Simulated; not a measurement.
# Cu6P2, a composed functional: a self-consistent calculation at fixed positions

Program: an electronic-structure code (development build), plane waves with its own PAW datasets. The cell matches entry 1528021 of the Crystallography Open Database, at 0.977 times its volume per atom.

## Input

Lengths are in Å, energies in eV and positions fractional. Keys for the starting density, mixing and convergence are left out.

```yaml
crystal:
  lattice:
    - [4.059642, 0.0, 0.0]
    - [-2.029821, 3.515757, 0.0]
    - [0.0, 0.0, 7.129176]
  atoms:
    - { symbol: Cu, position: [0.0, 0.0, 0.2] }
    - { symbol: Cu, position: [0.0, 0.0, 0.8] }
    - { symbol: P, position: [0.3333, 0.6667, 0.29] }
    - { symbol: P, position: [0.6667, 0.3333, 0.71] }
    - { symbol: Cu, position: [0.3333, 0.6667, 0.58] }
    - { symbol: Cu, position: [0.6667, 0.3333, 0.42] }
    - { symbol: Cu, position: [0.3333, 0.6667, 0.96] }
    - { symbol: Cu, position: [0.6667, 0.3333, 0.04] }
kpoints:
  mp_grid: { grid: [3, 3, 2], shift: [0, 0, 0] }
magnetization:
  spin_polarized: false
scf:
  occupations: { method: fermi_dirac }
hamiltonian:
  pseudopotentials: { kind: paw }
  xc: { exchange: pbe, correlation: pbe, exx: { coeff: 0.111 } }
basis:
  ecutwfc: 420
```

## Result

The hybrid ran on the mesh above. Its free energy and density were then corrected to a 5×5×3 mesh, by adding the change that a PBE run showed between the two meshes.

- Free energy: -41259.9833 eV per cell, -5157.4979 eV per atom (its zero depends on the PAW datasets)
- Valence electrons: 124
- k-points at the start of the run: 8
- Spin: not polarised

Electrons near each atom are the smooth valence density's integral over a sphere (radii in Å: Cu 1.40, P 1.39). The spheres may overlap, only waves up to 11 Å⁻¹ are summed, and the values aren't ionic charges.

| Atom | Electrons |
|---|---|
| Cu 1 | 18.68 |
| Cu 2 | 18.68 |
| P 3 | 5.01 |
| P 4 | 5.01 |
| Cu 5 | 18.97 |
| Cu 6 | 18.97 |
| Cu 7 | 18.75 |
| Cu 8 | 18.75 |

Long-wave Fourier components of the smooth valence density, as its integral over the cell times exp(-iG·r), in electrons:

| h k l | d, Å | Re | Im |
|---|---|---|---|
| 0 0 1 | 7.129 | 12.4 | 0.00 |
| 0 0 2 | 3.565 | 14.7 | 0.00 |
| 0 1 0 | 3.516 | -2.33 | 0.00 |
| 1 0 0 | 3.516 | -2.33 | 0.00 |
| 1 -1 0 | 3.516 | -2.36 | 0.00 |
| 0 1 1 | 3.153 | -7.19 | 0.00 |
| 0 1 -1 | 3.153 | 23.8 | 0.00 |
| 1 0 1 | 3.153 | 23.8 | 0.00 |
| 1 0 -1 | 3.153 | -7.19 | 0.00 |
| 1 -1 1 | 3.153 | -7.19 | 0.00 |
| 1 -1 -1 | 3.153 | 23.8 | 0.00 |
| 0 1 2 | 2.503 | -31.9 | 0.00 |
| 0 1 -2 | 2.503 | -46.8 | 0.00 |
| 1 0 2 | 2.503 | -46.8 | 0.00 |

This state isn't known to be the ground state.
